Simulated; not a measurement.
# Pd4Sb4Se4, r2SCAN: a self-consistent calculation at fixed positions

Program: an electronic-structure code (development build), plane waves with its own PAW datasets. The cell is strained, with displaced atoms. It was generated, and needn't be a real material.

## Input

Lengths are in Å, energies in eV and positions fractional. Keys for the starting density, mixing and convergence are left out.

```yaml
crystal:
  lattice:
    - [6.491646, 0.115317, -0.153117]
    - [0.115317, 6.704657, 0.135018]
    - [-0.153117, 0.135018, 6.370472]
  atoms:
    - { symbol: Pd, position: [0.985446, 0.980592, 0.998708] }
    - { symbol: Pd, position: [0.4893, 0.012392, 0.468358] }
    - { symbol: Pd, position: [0.50777, 0.50791, 0.996595] }
    - { symbol: Pd, position: [0.989775, 0.501575, 0.508767] }
    - { symbol: Sb, position: [0.623167, 0.640381, 0.633342] }
    - { symbol: Sb, position: [0.851268, 0.38991, 0.113284] }
    - { symbol: Sb, position: [0.124091, 0.87351, 0.37794] }
    - { symbol: Sb, position: [0.391357, 0.13591, 0.866025] }
    - { symbol: Se, position: [0.368344, 0.394658, 0.382131] }
    - { symbol: Se, position: [0.113887, 0.608293, 0.88047] }
    - { symbol: Se, position: [0.869331, 0.120091, 0.620511] }
    - { symbol: Se, position: [0.595379, 0.850044, 0.116632] }
kpoints:
  mp_grid: { grid: [3, 3, 3], shift: [0.0, 0.0, 0.5] }
magnetization:
  spin_polarized: false
scf:
  occupations: { method: methfessel_paxton, width: 0.0347 }
  lower_state_search: "off"
hamiltonian:
  pseudopotentials: { kind: paw }
  xc: r2scan
basis:
  ecutwfc: 500
```

## Result

- Free energy: -75855.8311 eV per cell, -6321.3193 eV per atom (its zero depends on the PAW datasets)
- Energy extrapolated to zero smearing: -75855.8308 eV per cell
- Valence electrons: 196
- k-points at the start of the run: 14
- Spin: not polarised

Electrons near each atom are the smooth valence density's integral over a sphere (radii in Å: Pd 1.40, Sb 1.40, Se 1.40). The spheres may overlap, only waves up to 11 Å⁻¹ are summed, and the values aren't ionic charges.

| Atom | Electrons |
|---|---|
| Pd 1 | 17.21 |
| Pd 2 | 17.31 |
| Pd 3 | 17.53 |
| Pd 4 | 17.27 |
| Sb 5 | 12.99 |
| Sb 6 | 13.06 |
| Sb 7 | 13.00 |
| Sb 8 | 12.92 |
| Se 9 | 14.94 |
| Se 10 | 14.99 |
| Se 11 | 14.94 |
| Se 12 | 15.04 |

Long-wave Fourier components of the smooth valence density, as the integral over the cell of the density times exp(-iG·r), in electrons:

| h k l | d, Å | Re | Im |
|---|---|---|---|
| 0 1 0 | 6.697 | -4.38 | 4.93 |
| 1 0 0 | 6.483 | -3.35 | 3.04 |
| 0 0 1 | 6.361 | 0.90 | 0.36 |
| 1 1 0 | 4.745 | -1.03 | 2.87 |
| 0 1 1 | 4.713 | -0.63 | 4.97 |
| 1 0 -1 | 4.655 | 0.52 | -2.98 |
| 1 -1 0 | 4.575 | -0.58 | 1.01 |
| 0 1 -1 | 4.517 | -6.10 | 9.12 |
| 1 0 1 | 4.434 | -4.84 | 11.0 |
| 1 -1 -1 | 3.831 | 22.3 | -0.44 |
| 1 1 -1 | 3.813 | 24.1 | -2.16 |
| 1 1 1 | 3.793 | 16.9 | -1.07 |
| 1 -1 1 | 3.607 | 18.9 | -0.73 |
| 0 2 0 | 3.349 | 50.8 | -0.88 |

This state isn't known to be the ground state.
